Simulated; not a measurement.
# In4Al, HSE06 with spin-orbit coupling: a self-consistent calculation at fixed positions

Program: an electronic-structure code (development build), plane waves with its own PAW datasets. The cell is a crystal's, with a point defect. It was generated, and needn't be a real material.

## Input

Lengths are in Å, energies in eV and positions fractional. Keys for the starting density, mixing and convergence are left out.

```yaml
crystal:
  lattice:
    - [-1.830185, 5.313078, 2.700286]
    - [5.12958, -1.858732, 2.635932]
    - [1.706397, 1.734944, -2.710506]
  atoms:
    - { symbol: In, position: [0.005647, 0.995664, 0.064584] }
    - { symbol: In, position: [0.9339, 0.484864, 0.500915] }
    - { symbol: In, position: [0.471948, 0.991311, 0.515966] }
    - { symbol: In, position: [0.484283, 0.500781, 0.939623] }
    - { symbol: Al, position: [0.28924, 0.719296, 0.084492] }
kpoints:
  mp_grid: { grid: [2, 2, 3], shift: [0, 0, 0] }
magnetization:
  noncollinear: true
  spin_orbit: true
scf:
  occupations: { method: fermi_dirac, width: 0.0632 }
hamiltonian:
  pseudopotentials: { kind: paw_fr }
  xc: hse06
basis:
  ecutwfc: 420
```

## Result

The hybrid ran on the mesh above. Its free energy and density were then corrected to a 3×3×5 mesh, by adding the change that a PBE run showed between the two meshes.

- Free energy: -22933.0667 eV per cell, -4586.6133 eV per atom (its zero depends on the PAW datasets)
- Valence electrons: 55
- k-points at the start of the run: 8
- Spin: spinor wavefunctions, with every site's spin moment under 0.01 μB

Electrons near each atom are the smooth valence density's integral over a sphere (radii in Å: In 1.40, Al 1.40). The spheres may overlap, only waves up to 11 Å⁻¹ are summed, and the values aren't ionic charges.

| Atom | Electrons |
|---|---|
| In 1 | 11.32 |
| In 2 | 11.37 |
| In 3 | 11.62 |
| In 4 | 11.58 |
| Al 5 | 2.86 |

Long-wave Fourier components of the smooth valence density, as its integral over the cell times exp(-iG·r), in electrons:

| h k l | d, Å | Re | Im |
|---|---|---|---|
| 1 0 0 | 5.884 | -1.23 | -0.92 |
| 0 1 0 | 5.711 | -0.34 | 1.82 |
| 1 -1 0 | 4.994 | -1.07 | -3.33 |
| 0 0 1 | 3.621 | -0.43 | 0.19 |
| 1 1 0 | 3.558 | 2.22 | -5.52 |
| 1 0 -1 | 3.203 | 0.35 | 3.36 |
| 0 1 -1 | 3.200 | -0.55 | 6.40 |
| 2 -1 0 | 3.053 | 2.18 | -4.81 |
| 1 -2 0 | 2.980 | 0.16 | 0.04 |
| 1 0 1 | 2.977 | 0.33 | -9.36 |
| 1 -1 1 | 2.951 | 27.4 | 3.01 |
| 2 0 0 | 2.942 | 26.1 | 9.26 |
| 0 1 1 | 2.933 | 0.18 | -4.04 |
| 1 -1 -1 | 2.912 | 27.6 | 4.41 |

This state isn't known to be the ground state.
